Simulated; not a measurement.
# N6Li2Co, a composed functional: a self-consistent calculation at fixed positions

Program: an electronic-structure code (development build), plane waves with its own PAW datasets. The cell is a known structure type with other elements put in, at an estimated volume. It was generated, and needn't be a real material.

## Input

Lengths are in Å, energies in eV and positions fractional. Keys for the starting density, mixing and convergence are left out.

```yaml
crystal:
  lattice:
    - [4.71623746, 0.0, 0.0]
    - [-2.35811822, 4.08438471, 0.0]
    - [0.0, 0.0, 4.41318553]
  atoms:
    - { symbol: "N", position: [0.333, 0.0, 0.24] }
    - { symbol: "N", position: [0.0, 0.333, 0.24] }
    - { symbol: "N", position: [0.667, 0.667, 0.24] }
    - { symbol: "N", position: [0.0, 0.667, 0.76] }
    - { symbol: "N", position: [0.667, 0.0, 0.76] }
    - { symbol: "N", position: [0.333, 0.333, 0.76] }
    - { symbol: Li, position: [0.3333, 0.6667, 0.5] }
    - { symbol: Li, position: [0.6667, 0.3333, 0.5] }
    - { symbol: Co, position: [0.0, 0.0, 0.0] }
kpoints:
  mp_grid: { grid: [5, 5, 4], shift: [0.0, 0.0, 0.0] }
magnetization:
  spin_polarized: false
scf:
  occupations: { method: fermi_dirac, width: 0.079 }
  lower_state_search: "off"
hamiltonian:
  pseudopotentials: { kind: paw }
  xc: { exchange: { rpbe: 0.59, b88: 0.41 }, correlation: pbesol }
basis:
  ecutwfc: 420
```

## Result

- Free energy: -7848.7574 eV per cell, -872.0842 eV per atom (its zero depends on the PAW datasets)
- Energy extrapolated to zero smearing: -7848.6820 eV per cell
- Valence electrons: 53
- k-points at the start of the run: 33
- Spin: not polarised

Electrons near each atom are the smooth valence density's integral over a sphere (radii in Å: N 1.02, Li 1.40, Co 1.39). The spheres may overlap, only waves up to 11 Å⁻¹ are summed, and the values aren't ionic charges.

| Atom | Electrons |
|---|---|
| N 1 | 4.39 |
| N 2 | 4.39 |
| N 3 | 4.39 |
| N 4 | 4.39 |
| N 5 | 4.39 |
| N 6 | 4.39 |
| Li 7 | 4.46 |
| Li 8 | 4.46 |
| Co 9 | 18.18 |

Long-wave Fourier components of the smooth valence density, as its integral over the cell times exp(-iG·r), in electrons:

| h k l | d, Å | Re | Im |
|---|---|---|---|
| 0 0 1 | 4.413 | 11.3 | 0.00 |
| 0 1 0 | 4.084 | 11.8 | 0.00 |
| 1 0 0 | 4.084 | 11.8 | 0.00 |
| 1 -1 0 | 4.084 | 11.8 | 0.00 |
| 0 1 1 | 2.998 | 14.4 | 0.00 |
| 0 1 -1 | 2.998 | 14.4 | 0.00 |
| 1 0 1 | 2.998 | 14.4 | 0.00 |
| 1 0 -1 | 2.998 | 14.4 | 0.00 |
| 1 -1 1 | 2.998 | 14.4 | 0.00 |
| 1 -1 -1 | 2.998 | 14.4 | 0.00 |
| 1 1 0 | 2.358 | 6.63 | 0.00 |
| 1 -2 0 | 2.358 | 6.63 | 0.00 |
| 2 -1 0 | 2.358 | 6.63 | 0.00 |
| 0 0 2 | 2.207 | -0.19 | 0.00 |

This state isn't known to be the ground state.
